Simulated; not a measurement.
# Ag2Cd4Sb2S8, a composed functional: a self-consistent calculation at fixed positions

Program: an electronic-structure code (development build), plane waves with its own PAW datasets. The cell is a known structure type with other elements put in, at an estimated volume. It was generated, and needn't be a real material.

## Input

Lengths are in Å, energies in eV and positions fractional. Keys for the starting density, mixing and convergence are left out.

```yaml
crystal:
  lattice:
    - [8.434852, 0.0, 0.0]
    - [0.0, 7.191205, 0.0]
    - [0.0, 0.0, 6.84094]
  atoms:
    - { symbol: Ag, position: [0.0, 0.33896, 0.50805] }
    - { symbol: Ag, position: [0.5, 0.66104, 0.00805] }
    - { symbol: Cd, position: [0.25226, 0.82638, 0.51089] }
    - { symbol: Cd, position: [0.24774, 0.17362, 0.01089] }
    - { symbol: Cd, position: [0.74774, 0.82638, 0.51089] }
    - { symbol: Cd, position: [0.75226, 0.17362, 0.01089] }
    - { symbol: Sb, position: [0.5, 0.32571, 0.50781] }
    - { symbol: Sb, position: [0.0, 0.67429, 0.00781] }
    - { symbol: S, position: [0.26431, 0.1725, 0.3949] }
    - { symbol: S, position: [0.23569, 0.8275, 0.8949] }
    - { symbol: S, position: [0.73569, 0.1725, 0.3949] }
    - { symbol: S, position: [0.76431, 0.8275, 0.8949] }
    - { symbol: S, position: [0.0, 0.6778, 0.3619] }
    - { symbol: S, position: [0.5, 0.3222, 0.8619] }
    - { symbol: S, position: [0.5, 0.6394, 0.3949] }
    - { symbol: S, position: [0.0, 0.3606, 0.8949] }
kpoints:
  mp_grid: { grid: [2, 3, 3], shift: [0.0, 0.0, 0.5] }
magnetization:
  spin_polarized: false
scf:
  occupations: { method: fermi_dirac }
  lower_state_search: "off"
hamiltonian:
  pseudopotentials: { kind: paw }
  xc:
    exchange: { pbe: { weight: 1.0, kappa: 1.243, mu: 0.1354 } }
    correlation: pbesol
basis:
  ecutwfc: 420
```

## Result

- Free energy: -67809.8441 eV per cell, -4238.1153 eV per atom (its zero depends on the PAW datasets)
- Energy extrapolated to zero smearing: -67809.8225 eV per cell
- Valence electrons: 196
- k-points at the start of the run: 8
- Spin: not polarised

Electrons near each atom are the smooth valence density's integral over a sphere (radii in Å: Ag 1.40, Cd 1.40, Sb 1.40, S 1.32). The spheres may overlap, only waves up to 11 Å⁻¹ are summed, and the values aren't ionic charges.

| Atom | Electrons |
|---|---|
| Ag 1 | 17.95 |
| Ag 2 | 17.95 |
| Cd 3 | 18.67 |
| Cd 4 | 18.67 |
| Cd 5 | 18.67 |
| Cd 6 | 18.67 |
| Sb 7 | 13.30 |
| Sb 8 | 13.30 |
| S 9 | 5.35 |
| S 10 | 5.35 |
| S 11 | 5.35 |
| S 12 | 5.35 |
| S 13 | 5.37 |
| S 14 | 5.37 |
| S 15 | 5.37 |
| S 16 | 5.37 |

Long-wave Fourier components of the smooth valence density, as its integral over the cell times exp(-iG·r), in electrons:

| h k l | d, Å | Re | Im |
|---|---|---|---|
| 0 1 0 | 7.191 | 1.71 | 0.00 |
| 1 1 0 | 5.472 | 0.00 | -4.45 |
| 1 -1 0 | 5.472 | 0.00 | 4.45 |
| 1 0 1 | 5.313 | -5.01 | 0.03 |
| 1 0 -1 | 5.313 | -5.01 | -0.03 |
| 0 1 1 | 4.957 | -1.04 | -9.63 |
| 0 1 -1 | 4.957 | 1.04 | -9.63 |
| 1 1 1 | 4.273 | 5.26 | -0.37 |
| 1 1 -1 | 4.273 | 5.26 | 0.37 |
| 1 -1 1 | 4.273 | 5.26 | -0.37 |
| 1 -1 -1 | 4.273 | 5.26 | 0.37 |
| 2 0 0 | 4.217 | -11.1 | 0.00 |
| 2 1 0 | 3.638 | -65.9 | 0.00 |
| 2 -1 0 | 3.638 | -65.9 | 0.00 |

This state isn't known to be the ground state.
